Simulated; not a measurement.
# Ag2Cd4Ga2S8, PBE: a self-consistent calculation at fixed positions

Program: an electronic-structure code (development build), plane waves with its own PAW datasets. The cell is a slab in vacuum. It was generated, and needn't be a real material.

## Input

Lengths are in Å, energies in eV and positions fractional. Keys for the starting density, mixing and convergence are left out.

```yaml
crystal:
  lattice:
    - [8.280666, 0.0, 0.0]
    - [-0.140739, -9.766365, 0.0]
    - [0.0, 0.0, 19.76228528]
  atoms:
    - { symbol: Ag, position: [0.009723, 0.959066, 0.56665068] }
    - { symbol: Ag, position: [0.506817, 0.377961, 0.52273986] }
    - { symbol: Cd, position: [0.253191, 0.70395, 0.43932492] }
    - { symbol: Cd, position: [0.249461, 0.127166, 0.4077169] }
    - { symbol: Cd, position: [0.743965, 0.697315, 0.44278497] }
    - { symbol: Cd, position: [0.753331, 0.116184, 0.40194037] }
    - { symbol: Ga, position: [0.515978, 0.967369, 0.56089205] }
    - { symbol: Ga, position: [0.003853, 0.384264, 0.52123612] }
    - { symbol: S, position: [0.273438, 0.831997, 0.55249971] }
    - { symbol: S, position: [0.238956, 0.407601, 0.5969218] }
    - { symbol: S, position: [0.744875, 0.817143, 0.55459063] }
    - { symbol: S, position: [0.771651, 0.405397, 0.59805963] }
    - { symbol: S, position: [0.992015, 0.54606, 0.43779898] }
    - { symbol: S, position: [0.514752, 0.137038, 0.47982295] }
    - { symbol: S, position: [0.493534, 0.553103, 0.42666911] }
    - { symbol: S, position: [0.010171, 0.160394, 0.47253838] }
kpoints:
  mp_grid: { grid: [2, 2, 1], shift: [0.0, 0.0, 0.0] }
magnetization:
  spin_polarized: false
scf:
  occupations: { method: fermi_dirac }
hamiltonian:
  pseudopotentials: { kind: paw }
  xc: pbe
basis:
  ecutwfc: 420
efield:
  axis: 3
  dipole_correction: true
```

## Result

- Free energy: -62980.8153 eV per cell, -3936.3010 eV per atom (its zero depends on the PAW datasets)
- Energy extrapolated to zero smearing: -62980.6053 eV per cell
- Valence electrons: 192
- k-points at the start of the run: 4
- Spin: not polarised

Electrons near each atom are the smooth valence density's integral over a sphere (radii in Å: Ag 1.40, Cd 1.40, Ga 1.40, S 1.32). The spheres may overlap, only waves up to 11 Å⁻¹ are summed, and the values aren't ionic charges.

| Atom | Electrons |
|---|---|
| Ag 1 | 17.91 |
| Ag 2 | 17.94 |
| Cd 3 | 18.63 |
| Cd 4 | 18.64 |
| Cd 5 | 18.68 |
| Cd 6 | 18.61 |
| Ga 7 | 11.88 |
| Ga 8 | 12.01 |
| S 9 | 5.21 |
| S 10 | 5.03 |
| S 11 | 5.21 |
| S 12 | 5.04 |
| S 13 | 5.29 |
| S 14 | 5.33 |
| S 15 | 5.24 |
| S 16 | 5.33 |

Long-wave Fourier components of the smooth valence density, as the integral over the cell of the density times exp(-iG·r), in electrons:

| h k l | d, Å | Re | Im |
|---|---|---|---|
| 0 0 1 | 19.762 | -173 | -15.5 |
| 0 0 2 | 9.881 | 123 | 24.8 |
| 0 1 0 | 9.766 | 14.4 | -5.46 |
| 0 1 1 | 8.755 | -11.9 | 0.36 |
| 0 1 -1 | 8.755 | -9.40 | 6.26 |
| 1 0 0 | 8.280 | -0.45 | 0.82 |
| 1 0 1 | 7.637 | 1.11 | 1.93 |
| 1 0 -1 | 7.637 | 1.01 | -2.98 |
| 0 1 2 | 6.946 | 0.61 | 3.32 |
| 0 1 -2 | 6.946 | 0.70 | -0.47 |
| 0 0 3 | 6.587 | -59.6 | -24.4 |
| 1 -1 0 | 6.361 | 7.99 | -2.98 |
| 1 0 2 | 6.346 | -2.35 | -3.84 |
| 1 0 -2 | 6.346 | -3.00 | 3.73 |

This state isn't known to be the ground state.
